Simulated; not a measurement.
# O5NdBaCo2, LDA +U: a self-consistent calculation at fixed positions

Program: an electronic-structure code (development build), plane waves with its own PAW datasets. The cell matches entry 1531212 of the Crystallography Open Database, at 0.995 times its volume per atom.

## Input

Lengths are in Å, energies in eV and positions fractional. Keys for the starting density, mixing and convergence are left out.

```yaml
crystal:
  lattice:
    - [3.95508988, 0.0, 0.0]
    - [0.0, 3.92462994, 0.0]
    - [0.0, 0.0, 7.52173817]
  atoms:
    - { symbol: O, position: [0.0, 0.0, 0.5] }
    - { symbol: O, position: [0.5, 0.0, 0.1971] }
    - { symbol: O, position: [0.5, 0.0, 0.8029] }
    - { symbol: O, position: [0.0, 0.5, 0.1982] }
    - { symbol: O, position: [0.0, 0.5, 0.8018] }
    - { symbol: Nd, position: [0.5, 0.5, 0.0] }
    - { symbol: Ba, position: [0.5, 0.5, 0.5] }
    - { symbol: Co, position: [0.0, 0.0, 0.2456] }
    - { symbol: Co, position: [0.0, 0.0, 0.7544] }
kpoints:
  mp_grid: { grid: [5, 5, 3], shift: [0.5, 0.0, 0.0] }
magnetization:
  spin_polarized: false
scf:
  occupations: { method: fermi_dirac }
hamiltonian:
  pseudopotentials: { kind: paw }
  xc: lda
  hubbard:
    projectors: all-electron-ortho-atomic
    sites: [{ species: Co, l: d, u_eff: 5.0 }]
basis:
  ecutwfc: 420
```

## Result

- Free energy: -25823.8828 eV per cell, -2869.3203 eV per atom (its zero depends on the PAW datasets)
- Energy extrapolated to zero smearing: -25823.6022 eV per cell
- Valence electrons: 88
- k-points at the start of the run: 18
- Spin: not polarised

Electrons near each atom are the smooth valence density's integral over a sphere (radii in Å: O 0.95, Nd 1.40, Ba 1.40, Co 1.39). The spheres may overlap, only waves up to 11 Å⁻¹ are summed, and the values aren't ionic charges.

| Atom | Electrons |
|---|---|
| O 1 | 5.64 |
| O 2 | 5.61 |
| O 3 | 5.61 |
| O 4 | 5.62 |
| O 5 | 5.62 |
| Nd 6 | 11.47 |
| Ba 7 | 7.37 |
| Co 8 | 17.13 |
| Co 9 | 17.13 |

Eigenvalues of the Hubbard occupation matrices (for one spin):

- Co 8 3d: 0.27 0.53 0.98 0.98 0.99
- Co 9 3d: 0.27 0.53 0.98 0.98 0.99

Long-wave Fourier components of the smooth valence density, as the integral over the cell of the density times exp(-iG·r), in electrons:

| h k l | d, Å | Re | Im |
|---|---|---|---|
| 0 0 1 | 7.522 | 6.39 | 0.00 |
| 1 0 0 | 3.955 | 19.3 | 0.00 |
| 0 1 0 | 3.925 | 19.3 | 0.00 |
| 0 0 2 | 3.761 | -25.1 | 0.00 |
| 1 0 1 | 3.501 | -7.59 | 0.00 |
| 1 0 -1 | 3.501 | -7.59 | 0.00 |
| 0 1 1 | 3.479 | -7.44 | 0.00 |
| 0 1 -1 | 3.479 | -7.44 | 0.00 |
| 1 1 0 | 2.786 | 20.2 | 0.00 |
| 1 -1 0 | 2.786 | 20.2 | 0.00 |
| 1 0 2 | 2.725 | -28.1 | 0.00 |
| 1 0 -2 | 2.725 | -28.1 | 0.00 |
| 0 1 2 | 2.715 | -27.9 | 0.00 |
| 0 1 -2 | 2.715 | -27.9 | 0.00 |

This state isn't known to be the ground state. Spin polarisation was switched off, and a magnetic state may lie much lower.
